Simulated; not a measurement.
# LuCl6RuI2, r2SCAN: a self-consistent calculation at fixed positions

Program: an electronic-structure code (development build), plane waves with its own PAW datasets. The cell is a known structure type with other elements put in, at an estimated volume. It was generated, and needn't be a real material.

## Input

Lengths are in Å, energies in eV and positions fractional. Keys for the starting density, mixing and convergence are left out.

```yaml
crystal:
  lattice:
    - [0.0, 4.954152, 4.954152]
    - [4.954152, 0.0, 4.954152]
    - [4.954152, 4.954152, 0.0]
  atoms:
    - { symbol: Lu, position: [0.0, 0.0, 0.0] }
    - { symbol: Cl, position: [0.7369, 0.2631, 0.2631] }
    - { symbol: Cl, position: [0.2631, 0.7369, 0.2631] }
    - { symbol: Cl, position: [0.2631, 0.7369, 0.7369] }
    - { symbol: Cl, position: [0.7369, 0.2631, 0.7369] }
    - { symbol: Cl, position: [0.2631, 0.2631, 0.7369] }
    - { symbol: Cl, position: [0.7369, 0.7369, 0.2631] }
    - { symbol: Ru, position: [0.5, 0.5, 0.5] }
    - { symbol: I, position: [0.25, 0.25, 0.25] }
    - { symbol: I, position: [0.75, 0.75, 0.75] }
kpoints:
  mp_grid: { grid: [3, 3, 3], shift: [0.0, 0.0, 0.0] }
magnetization:
  spin_polarized: false
scf:
  occupations: { method: methfessel_paxton, width: 0.1414 }
  lower_state_search: "off"
hamiltonian:
  pseudopotentials: { kind: paw }
  xc: r2scan
basis:
  ecutwfc: 500
```

## Result

- Free energy: -42200.3219 eV per cell, -4220.0322 eV per atom (its zero depends on the PAW datasets)
- Energy extrapolated to zero smearing: -42200.3179 eV per cell
- Valence electrons: 117
- k-points at the start of the run: 4
- Spin: not polarised

Electrons near each atom are the smooth valence density's integral over a sphere (radii in Å: Lu 1.40, Cl 1.28, Ru 1.40, I 1.40). The spheres may overlap, only waves up to 11 Å⁻¹ are summed, and the values aren't ionic charges.

| Atom | Electrons |
|---|---|
| Lu 1 | 22.72 |
| Cl 2 | 6.28 |
| Cl 3 | 6.28 |
| Cl 4 | 6.28 |
| Cl 5 | 6.28 |
| Cl 6 | 6.28 |
| Cl 7 | 6.28 |
| Ru 8 | 15.15 |
| I 9 | 14.95 |
| I 10 | 14.95 |

Long-wave Fourier components of the smooth valence density, as its integral over the cell times exp(-iG·r), in electrons:

| h k l | d, Å | Re | Im |
|---|---|---|---|
| 0 1 0 | 5.721 | 5.34 | 0.00 |
| 1 0 0 | 5.721 | 5.34 | 0.00 |
| 0 0 1 | 5.721 | 5.34 | 0.00 |
| 1 1 1 | 5.721 | 5.34 | 0.00 |
| 0 1 1 | 4.954 | 17.3 | 0.00 |
| 1 0 1 | 4.954 | 17.3 | 0.00 |
| 1 1 0 | 4.954 | 17.3 | 0.00 |
| 1 -1 0 | 3.503 | 43.7 | 0.00 |
| 0 1 -1 | 3.503 | 43.7 | 0.00 |
| 1 0 -1 | 3.503 | 43.7 | 0.00 |
| 1 2 1 | 3.503 | 43.7 | 0.00 |
| 2 1 1 | 3.503 | 43.7 | 0.00 |
| 1 1 2 | 3.503 | 43.7 | 0.00 |
| 0 2 1 | 2.987 | 8.08 | 0.00 |

This state isn't known to be the ground state.
